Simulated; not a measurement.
# Co2S8Y4, a composed functional: a self-consistent calculation at fixed positions

Program: an electronic-structure code (development build), plane waves with its own PAW datasets. The cell is a known structure type with other elements put in, at an estimated volume. It was generated, and needn't be a real material.

## Input

Lengths are in Å, energies in eV and positions fractional. Keys for the starting density, mixing and convergence are left out.

```yaml
crystal:
  lattice:
    - [0.0, 5.38864059, 5.38864059]
    - [5.38864059, 0.0, 5.38864059]
    - [5.38864059, 5.38864059, 0.0]
  atoms:
    - { symbol: Co, position: [0.125, 0.125, 0.125] }
    - { symbol: Co, position: [0.875, 0.875, 0.875] }
    - { symbol: S, position: [0.2554, 0.2554, 0.2554] }
    - { symbol: S, position: [0.2662, 0.7446, 0.7446] }
    - { symbol: S, position: [0.2554, 0.2554, 0.7338] }
    - { symbol: S, position: [0.7446, 0.2662, 0.7446] }
    - { symbol: S, position: [0.7338, 0.2554, 0.2554] }
    - { symbol: S, position: [0.7446, 0.7446, 0.7446] }
    - { symbol: S, position: [0.2554, 0.7338, 0.2554] }
    - { symbol: S, position: [0.7446, 0.7446, 0.2662] }
    - { symbol: "Y", position: [0.5, 0.5, 0.5] }
    - { symbol: "Y", position: [0.0, 0.5, 0.5] }
    - { symbol: "Y", position: [0.5, 0.5, 0.0] }
    - { symbol: "Y", position: [0.5, 0.0, 0.5] }
kpoints:
  mp_grid: { grid: [3, 3, 3], shift: [0.0, 0.0, 0.0] }
magnetization:
  spin_polarized: false
scf:
  occupations: { method: fermi_dirac }
  lower_state_search: "off"
hamiltonian:
  pseudopotentials: { kind: paw }
  xc: { exchange: { rpw86: 0.36, pbe: 0.64 }, correlation: lda }
basis:
  ecutwfc: 420
```

## Result

- Free energy: -33365.8174 eV per cell, -2383.2727 eV per atom (its zero depends on the PAW datasets)
- Energy extrapolated to zero smearing: -33365.5015 eV per cell
- Valence electrons: 126
- k-points at the start of the run: 4
- Spin: not polarised

Electrons near each atom are the smooth valence density's integral over a sphere (radii in Å: Co 1.39, S 1.32, Y 1.40). The spheres may overlap, only waves up to 11 Å⁻¹ are summed, and the values aren't ionic charges.

| Atom | Electrons |
|---|---|
| Co 1 | 16.18 |
| Co 2 | 16.18 |
| S 3 | 5.52 |
| S 4 | 5.52 |
| S 5 | 5.52 |
| S 6 | 5.52 |
| S 7 | 5.52 |
| S 8 | 5.52 |
| S 9 | 5.52 |
| S 10 | 5.52 |
| Y 11 | 9.02 |
| Y 12 | 9.02 |
| Y 13 | 9.02 |
| Y 14 | 9.02 |

Long-wave Fourier components of the smooth valence density, as its integral over the cell times exp(-iG·r), in electrons:

| h k l | d, Å | Re | Im |
|---|---|---|---|
| 0 0 1 | 6.222 | 2.34 | 0.00 |
| 0 1 0 | 6.222 | 2.34 | 0.00 |
| 1 0 0 | 6.222 | 2.34 | 0.00 |
| 1 1 1 | 6.222 | -2.34 | 0.00 |
| 1 2 1 | 3.810 | -27.7 | 0.00 |
| 2 1 1 | 3.810 | -27.7 | 0.00 |
| 0 1 -1 | 3.810 | 27.7 | 0.00 |
| 1 0 -1 | 3.810 | 27.7 | 0.00 |
| 1 1 2 | 3.810 | -27.7 | 0.00 |
| 1 -1 0 | 3.810 | 27.7 | 0.00 |
| 0 1 2 | 3.249 | -29.4 | 0.00 |
| 0 2 1 | 3.249 | -29.4 | 0.00 |
| 1 0 2 | 3.249 | -29.4 | 0.00 |
| 1 1 -1 | 3.249 | 29.4 | 0.00 |

This state isn't known to be the ground state.
